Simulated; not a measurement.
# TiSb3Hg, PBE: a self-consistent calculation at fixed positions

Program: an electronic-structure code (development build), plane waves with its own PAW datasets. The cell is a known structure type with other elements put in, at an estimated volume. It was generated, and needn't be a real material.

## Input

Lengths are in Å, energies in eV and positions fractional. Keys for the starting density, mixing and convergence are left out.

```yaml
crystal:
  lattice:
    - [4.774072, 0.0, 0.0]
    - [0.0, 4.774072, 0.0]
    - [0.0, 0.0, 4.774072]
  atoms:
    - { symbol: Ti, position: [0.5, 0.5, 0.5] }
    - { symbol: Sb, position: [0.5, 0.5, 0.0] }
    - { symbol: Sb, position: [0.0, 0.5, 0.5] }
    - { symbol: Sb, position: [0.5, 0.0, 0.5] }
    - { symbol: Hg, position: [0.0, 0.0, 0.0] }
kpoints:
  mp_grid: { grid: [4, 4, 4], shift: [0.5, 0.5, 0.5] }
magnetization:
  spin_polarized: false
scf:
  occupations: { method: methfessel_paxton, width: 0.0448 }
  lower_state_search: "off"
hamiltonian:
  pseudopotentials: { kind: paw }
  xc: pbe
basis:
  ecutwfc: 420
```

## Result

- Free energy: -35763.1327 eV per cell, -7152.6265 eV per atom (its zero depends on the PAW datasets)
- Energy extrapolated to zero smearing: -35763.1318 eV per cell
- Valence electrons: 77
- k-points at the start of the run: 4
- Spin: not polarised

Electrons near each atom are the smooth valence density's integral over a sphere (radii in Å: Ti 1.40, Sb 1.40, Hg 1.40). The spheres may overlap, only waves up to 11 Å⁻¹ are summed, and the values aren't ionic charges.

| Atom | Electrons |
|---|---|
| Ti 1 | 12.29 |
| Sb 2 | 13.32 |
| Sb 3 | 13.32 |
| Sb 4 | 13.32 |
| Hg 5 | 18.59 |

Long-wave Fourier components of the smooth valence density, as its integral over the cell times exp(-iG·r), in electrons:

| h k l | d, Å | Re | Im |
|---|---|---|---|
| 0 0 1 | 4.774 | -5.25 | 0.00 |
| 0 1 0 | 4.774 | -5.25 | 0.00 |
| 1 0 0 | 4.774 | -5.25 | 0.00 |
| 0 1 1 | 3.376 | 12.2 | 0.00 |
| 0 1 -1 | 3.376 | 12.2 | 0.00 |
| 1 0 1 | 3.376 | 12.2 | 0.00 |
| 1 0 -1 | 3.376 | 12.2 | 0.00 |
| 1 1 0 | 3.376 | 12.2 | 0.00 |
| 1 -1 0 | 3.376 | 12.2 | 0.00 |
| 1 1 1 | 2.756 | 29.4 | 0.00 |
| 1 1 -1 | 2.756 | 29.4 | 0.00 |
| 1 -1 1 | 2.756 | 29.4 | 0.00 |
| 1 -1 -1 | 2.756 | 29.4 | 0.00 |
| 0 0 2 | 2.387 | 37.2 | 0.00 |

This state isn't known to be the ground state.
